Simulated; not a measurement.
# Ba3In2Br2O5, RPBE: a self-consistent calculation at fixed positions

Program: an electronic-structure code (development build), plane waves with its own PAW datasets. The cell is a known structure type with other elements put in, at an estimated volume, with no exact symmetry. It was generated, and needn't be a real material.

## Input

Lengths are in Å, energies in eV and positions fractional. Keys for the starting density, mixing and convergence are left out.

```yaml
crystal:
  lattice:
    - [-0.10016331, 4.05827779, -0.03367526]
    - [4.30400172, -0.10016331, 0.00750231]
    - [2.07912494, 2.08137972, -12.90935103]
  atoms:
    - { symbol: Ba, position: [0.469928, 0.496595, 0.003088] }
    - { symbol: Ba, position: [0.344346, 0.330406, 0.309882] }
    - { symbol: Ba, position: [0.647502, 0.635455, 0.697262] }
    - { symbol: In, position: [0.078163, 0.084779, 0.838747] }
    - { symbol: In, position: [0.934188, 0.935104, 0.151852] }
    - { symbol: Br, position: [0.227804, 0.207611, 0.583759] }
    - { symbol: Br, position: [0.786834, 0.786176, 0.413713] }
    - { symbol: O, position: [0.615192, 0.077003, 0.822105] }
    - { symbol: O, position: [0.134616, 0.579994, 0.819491] }
    - { symbol: O, position: [0.407058, 0.925192, 0.171737] }
    - { symbol: O, position: [0.900644, 0.420396, 0.178524] }
    - { symbol: O, position: [0.989919, 0.986942, 0.999424] }
kpoints:
  mp_grid: { grid: [5, 4, 2], shift: [0.0, 0.5, 0.5] }
magnetization:
  spin_polarized: false
scf:
  occupations: { method: fermi_dirac }
  lower_state_search: "off"
hamiltonian:
  pseudopotentials: { kind: paw }
  xc: rpbe
basis:
  ecutwfc: 420
```

## Result

- Free energy: -37525.8488 eV per cell, -3127.1541 eV per atom (its zero depends on the PAW datasets)
- Energy extrapolated to zero smearing: -37525.8488 eV per cell
- Valence electrons: 100
- k-points at the start of the run: 20
- Spin: not polarised

Electrons near each atom are the smooth valence density's integral over a sphere (radii in Å: Ba 1.40, In 1.40, Br 1.40, O 0.95). The spheres may overlap, only waves up to 11 Å⁻¹ are summed, and the values aren't ionic charges.

| Atom | Electrons |
|---|---|
| Ba 1 | 7.37 |
| Ba 2 | 7.44 |
| Ba 3 | 7.49 |
| In 4 | 11.90 |
| In 5 | 11.96 |
| Br 6 | 6.16 |
| Br 7 | 6.17 |
| O 8 | 5.75 |
| O 9 | 5.70 |
| O 10 | 5.73 |
| O 11 | 5.67 |
| O 12 | 5.75 |

Long-wave Fourier components of the smooth valence density, as its integral over the cell times exp(-iG·r), in electrons:

| h k l | d, Å | Re | Im |
|---|---|---|---|
| 0 0 1 | 12.895 | 21.6 | 0.43 |
| 0 0 2 | 6.447 | -15.3 | -0.55 |
| 0 0 3 | 4.298 | -18.5 | -3.40 |
| 0 1 0 | 4.244 | 12.6 | -1.42 |
| 0 1 1 | 4.240 | 12.5 | -0.51 |
| 1 0 1 | 4.015 | 13.1 | -1.37 |
| 1 0 0 | 3.995 | 11.5 | -1.78 |
| 0 1 -1 | 3.850 | 6.61 | 1.21 |
| 0 1 2 | 3.841 | 5.48 | 0.92 |
| 1 0 2 | 3.690 | 4.74 | -0.38 |
| 1 0 -1 | 3.644 | 5.66 | 0.07 |
| 0 1 -2 | 3.308 | -5.15 | 1.80 |
| 0 1 3 | 3.298 | -5.88 | 0.23 |
| 0 0 4 | 3.224 | -9.66 | -2.03 |

This state isn't known to be the ground state.
